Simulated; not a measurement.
# OH4, Hartree-Fock: a self-consistent calculation at fixed positions

Program: an electronic-structure code (development build), plane waves with its own PAW datasets. The cell is a known structure type with other elements put in, at an estimated volume. It was generated, and needn't be a real material.

## Input

Lengths are in Å, energies in eV and positions fractional. Keys for the starting density, mixing and convergence are left out.

```yaml
crystal:
  lattice:
    - [0.0, 0.0, 2.701228]
    - [2.235754, -2.58129, 1.350614]
    - [2.235754, 2.58129, -1.350614]
  atoms:
    - { symbol: O, position: [0.0, 0.0, 0.0] }
    - { symbol: H, position: [0.3455, 0.8296, 0.5206] }
    - { symbol: H, position: [0.6545, 0.1704, 0.4794] }
    - { symbol: H, position: [0.6545, 0.5206, 0.8296] }
    - { symbol: H, position: [0.3455, 0.4794, 0.1704] }
kpoints:
  mp_grid: { grid: [5, 3, 3], shift: [0, 0, 0] }
magnetization:
  spin_polarized: false
scf:
  occupations: { method: fermi_dirac }
hamiltonian:
  pseudopotentials: { kind: paw }
  xc: hf
basis:
  ecutwfc: 420
```

## Result

The hybrid ran on the mesh above. Its free energy and density were then corrected to a 7×5×5 mesh, by adding the change that a PBE run showed between the two meshes.

- Free energy: -607.1560 eV per cell, -121.4312 eV per atom (its zero depends on the PAW datasets)
- Valence electrons: 10
- k-points at the start of the run: 16
- Spin: not polarised

Electrons near each atom are the smooth valence density's integral over a sphere (radii in Å: O 0.95, H 0.66). The spheres may overlap, only waves up to 11 Å⁻¹ are summed, and the values aren't ionic charges.

| Atom | Electrons |
|---|---|
| O 1 | 5.32 |
| H 2 | 0.41 |
| H 3 | 0.41 |
| H 4 | 0.41 |
| H 5 | 0.41 |

Long-wave Fourier components of the smooth valence density, as its integral over the cell times exp(-iG·r), in electrons:

| h k l | d, Å | Re | Im |
|---|---|---|---|
| 0 0 1 | 3.380 | 4.04 | 0.00 |
| 0 1 0 | 3.380 | 4.04 | 0.00 |
| 0 1 -1 | 2.581 | 3.33 | 0.00 |
| 1 0 0 | 2.393 | 2.69 | 0.00 |
| 1 1 -1 | 2.393 | 2.72 | 0.00 |
| 1 0 -1 | 2.312 | 4.17 | 0.00 |
| 1 1 0 | 2.312 | 4.17 | 0.00 |
| 0 1 1 | 2.236 | 2.78 | 0.00 |
| 1 0 1 | 1.722 | 2.10 | 0.00 |
| 1 1 -2 | 1.722 | 2.11 | 0.00 |
| 1 2 -1 | 1.722 | 2.11 | 0.00 |
| 1 -1 0 | 1.722 | 2.10 | 0.00 |
| 0 0 2 | 1.690 | 2.34 | 0.00 |
| 0 2 0 | 1.690 | 2.34 | 0.00 |

This state isn't known to be the ground state.
